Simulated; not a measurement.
# I2O6Li2, PBE: a self-consistent calculation at fixed positions

Program: an electronic-structure code (development build), plane waves with its own PAW datasets. The cell is strained, with displaced atoms. It was generated, and needn't be a real material.

## Input

Lengths are in Å, energies in eV and positions fractional. Keys for the starting density, mixing and convergence are left out.

```yaml
crystal:
  lattice:
    - [2.614031, 4.750946, 0.030792]
    - [-2.70387, 4.802814, 0.039156]
    - [-0.007896, 0.038124, 5.186132]
  atoms:
    - { symbol: I, position: [0.326614, 0.353936, 0.215512] }
    - { symbol: I, position: [0.678275, 0.675325, 0.73188] }
    - { symbol: O, position: [0.324416, 0.689776, 0.994854] }
    - { symbol: O, position: [0.337323, 0.984561, 0.490965] }
    - { symbol: O, position: [0.004067, 0.361348, 0.992913] }
    - { symbol: O, position: [0.683298, 0.31139, 0.472986] }
    - { symbol: O, position: [0.661244, 0.997757, 0.980078] }
    - { symbol: O, position: [0.95991, 0.661122, 0.496872] }
    - { symbol: Li, position: [0.020158, 0.991911, 0.280383] }
    - { symbol: Li, position: [0.976096, 0.013319, 0.773252] }
kpoints:
  mp_grid: { grid: [4, 4, 4], shift: [0.0, 0.0, 0.0] }
magnetization:
  spin_polarized: false
scf:
  occupations: { method: fermi_dirac }
  lower_state_search: "off"
hamiltonian:
  pseudopotentials: { kind: paw }
  xc: pbe
basis:
  ecutwfc: 420
```

## Result

- Free energy: -18830.8799 eV per cell, -1883.0880 eV per atom (its zero depends on the PAW datasets)
- Energy extrapolated to zero smearing: -18830.8729 eV per cell
- Valence electrons: 76
- k-points at the start of the run: 36
- Spin: not polarised

Electrons near each atom are the smooth valence density's integral over a sphere (radii in Å: I 1.40, O 0.95, Li 1.40). The spheres may overlap, only waves up to 11 Å⁻¹ are summed, and the values aren't ionic charges.

| Atom | Electrons |
|---|---|
| I 1 | 14.78 |
| I 2 | 15.05 |
| O 3 | 5.55 |
| O 4 | 5.54 |
| O 5 | 5.59 |
| O 6 | 5.51 |
| O 7 | 5.56 |
| O 8 | 5.66 |
| Li 9 | 3.07 |
| Li 10 | 2.97 |

Long-wave Fourier components of the smooth valence density, as the integral over the cell of the density times exp(-iG·r), in electrons:

| h k l | d, Å | Re | Im |
|---|---|---|---|
| 0 0 1 | 5.186 | 1.21 | -0.02 |
| 1 1 0 | 4.776 | -10.8 | 0.44 |
| 0 1 0 | 4.684 | -8.77 | 2.21 |
| 1 0 0 | 4.609 | -6.84 | 1.51 |
| 1 1 1 | 3.539 | 17.1 | 1.04 |
| 0 1 1 | 3.493 | -20.0 | -0.13 |
| 1 1 -1 | 3.488 | -18.0 | 7.01 |
| 0 1 -1 | 3.459 | 16.8 | -4.29 |
| 1 0 1 | 3.453 | -20.1 | -4.47 |
| 1 0 -1 | 3.437 | 18.6 | -5.34 |
| 1 2 0 | 2.755 | 13.6 | -3.95 |
| 2 1 0 | 2.709 | 6.82 | -3.19 |
| 1 -1 0 | 2.659 | 7.16 | 1.09 |
| 0 0 2 | 2.593 | 3.93 | -0.91 |

This state isn't known to be the ground state.
